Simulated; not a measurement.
# C2Se2O4Pb2F, a composed functional: a self-consistent calculation at fixed positions

Program: an electronic-structure code (development build), plane waves with its own PAW datasets. The cell is a crystal's, with a point defect. It was generated, and needn't be a real material.

## Input

Lengths are in Å, energies in eV and positions fractional. Keys for the starting density, mixing and convergence are left out.

```yaml
crystal:
  lattice:
    - [3.089864, 3.052259, -0.027905]
    - [3.166011, -3.129309, -0.029112]
    - [0.994668, -0.01307, -9.791361]
  atoms:
    - { symbol: C, position: [0.648692, 0.363525, 0.495628] }
    - { symbol: C, position: [0.370471, 0.645372, 0.50423] }
    - { symbol: Se, position: [0.252049, 0.253737, 0.881193] }
    - { symbol: Se, position: [0.727457, 0.694237, 0.102482] }
    - { symbol: O, position: [0.783604, 0.311194, 0.59773] }
    - { symbol: O, position: [0.688054, 0.24, 0.379824] }
    - { symbol: O, position: [0.215558, 0.649161, 0.392487] }
    - { symbol: O, position: [0.359529, 0.825443, 0.601953] }
    - { symbol: Pb, position: [0.798212, 0.816002, 0.784452] }
    - { symbol: Pb, position: [0.191647, 0.223576, 0.231255] }
    - { symbol: F, position: [0.313628, 0.130487, 0.505354] }
kpoints:
  mp_grid: { grid: [4, 4, 2], shift: [0.0, 0.5, 0.0] }
magnetization:
  spin_polarized: false
scf:
  occupations: { method: fermi_dirac }
  lower_state_search: "off"
hamiltonian:
  pseudopotentials: { kind: paw }
  xc: { exchange: { rpw86: 0.44, rpbe: 0.56 }, correlation: pbesol }
total_charge: 1
basis:
  ecutwfc: 420
```

## Result

- Free energy: -38532.6970 eV per cell, -3502.9725 eV per atom (its zero depends on the PAW datasets)
- Energy extrapolated to zero smearing: -38532.5776 eV per cell
- Valence electrons: 98
- k-points at the start of the run: 16
- Spin: not polarised

Electrons near each atom are the smooth valence density's integral over a sphere (radii in Å: C 1.06, Se 1.40, O 0.95, Pb 1.40, F 0.96). The spheres may overlap, only waves up to 11 Å⁻¹ are summed, and the values aren't ionic charges.

| Atom | Electrons |
|---|---|
| C 1 | 5.47 |
| C 2 | 4.93 |
| Se 3 | 14.64 |
| Se 4 | 14.62 |
| O 5 | 5.99 |
| O 6 | 5.86 |
| O 7 | 5.78 |
| O 8 | 5.80 |
| Pb 9 | 11.70 |
| Pb 10 | 11.68 |
| F 11 | 6.68 |

Long-wave Fourier components of the smooth valence density, as its integral over the cell times exp(-iG·r), in electrons:

| h k l | d, Å | Re | Im |
|---|---|---|---|
| 0 0 1 | 9.782 | -4.71 | 0.39 |
| 0 0 2 | 4.891 | 2.23 | 2.56 |
| 0 1 0 | 4.438 | -0.99 | -7.30 |
| 1 0 0 | 4.330 | -4.51 | -4.41 |
| 0 1 1 | 4.166 | -4.36 | 12.9 |
| 1 0 1 | 4.077 | 5.84 | 6.05 |
| 0 1 -1 | 3.927 | 1.08 | -0.42 |
| 1 0 -1 | 3.852 | 8.61 | 6.60 |
| 0 1 2 | 3.423 | 12.5 | 1.08 |
| 1 0 2 | 3.373 | 6.92 | 0.43 |
| 0 0 3 | 3.261 | -20.8 | 0.96 |
| 0 1 -2 | 3.165 | -21.9 | -2.24 |
| 1 0 -2 | 3.125 | -27.8 | -5.39 |
| 1 1 0 | 3.108 | -21.4 | -7.19 |

This state isn't known to be the ground state.
